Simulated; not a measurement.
# LaSiAl2Ru2, PBE: a self-consistent calculation at fixed positions

Program: an electronic-structure code (development build), plane waves with its own PAW datasets. The cell is a known structure type with other elements put in, at an estimated volume. It was generated, and needn't be a real material.

## Input

Lengths are in Å, energies in eV and positions fractional. Keys for the starting density, mixing and convergence are left out.

```yaml
crystal:
  lattice:
    - [4.312628, 0.0, 0.0]
    - [0.0, 4.312628, 0.0]
    - [0.0, 0.0, 5.798618]
  atoms:
    - { symbol: La, position: [0.0, 0.0, 0.5] }
    - { symbol: Si, position: [0.0, 0.0, 0.0] }
    - { symbol: Al, position: [0.5, 0.5, 0.2537] }
    - { symbol: Al, position: [0.5, 0.5, 0.7463] }
    - { symbol: Ru, position: [0.0, 0.5, 0.0] }
    - { symbol: Ru, position: [0.5, 0.0, 0.0] }
kpoints:
  mp_grid: { grid: [4, 4, 3], shift: [0.5, 0.5, 0.0] }
magnetization:
  spin_polarized: false
scf:
  occupations: { method: fermi_dirac, width: 0.0234 }
  lower_state_search: "off"
hamiltonian:
  pseudopotentials: { kind: paw }
  xc: pbe
basis:
  ecutwfc: 420
```

## Result

- Free energy: -19720.8669 eV per cell, -3286.8111 eV per atom (its zero depends on the PAW datasets)
- Energy extrapolated to zero smearing: -19720.8615 eV per cell
- Valence electrons: 53
- k-points at the start of the run: 6
- Spin: not polarised

Electrons near each atom are the smooth valence density's integral over a sphere (radii in Å: La 1.40, Si 1.40, Al 1.40, Ru 1.40). The spheres may overlap, only waves up to 11 Å⁻¹ are summed, and the values aren't ionic charges.

| Atom | Electrons |
|---|---|
| La 1 | 8.24 |
| Si 2 | 4.97 |
| Al 3 | 2.24 |
| Al 4 | 2.24 |
| Ru 5 | 15.63 |
| Ru 6 | 15.63 |

Long-wave Fourier components of the smooth valence density, as its integral over the cell times exp(-iG·r), in electrons:

| h k l | d, Å | Re | Im |
|---|---|---|---|
| 0 0 1 | 5.799 | 22.4 | 0.00 |
| 0 1 0 | 4.313 | 5.89 | 0.00 |
| 1 0 0 | 4.313 | 5.89 | 0.00 |
| 0 1 1 | 3.461 | -3.37 | 0.00 |
| 0 1 -1 | 3.461 | -3.37 | 0.00 |
| 1 0 1 | 3.461 | -3.37 | 0.00 |
| 1 0 -1 | 3.461 | -3.37 | 0.00 |
| 1 1 0 | 3.050 | -13.5 | 0.00 |
| 1 -1 0 | 3.050 | -13.5 | 0.00 |
| 0 0 2 | 2.899 | 22.4 | 0.00 |
| 1 1 1 | 2.699 | -19.9 | 0.00 |
| 1 1 -1 | 2.699 | -19.9 | 0.00 |
| 1 -1 1 | 2.699 | -19.9 | 0.00 |
| 1 -1 -1 | 2.699 | -19.9 | 0.00 |

This state isn't known to be the ground state.
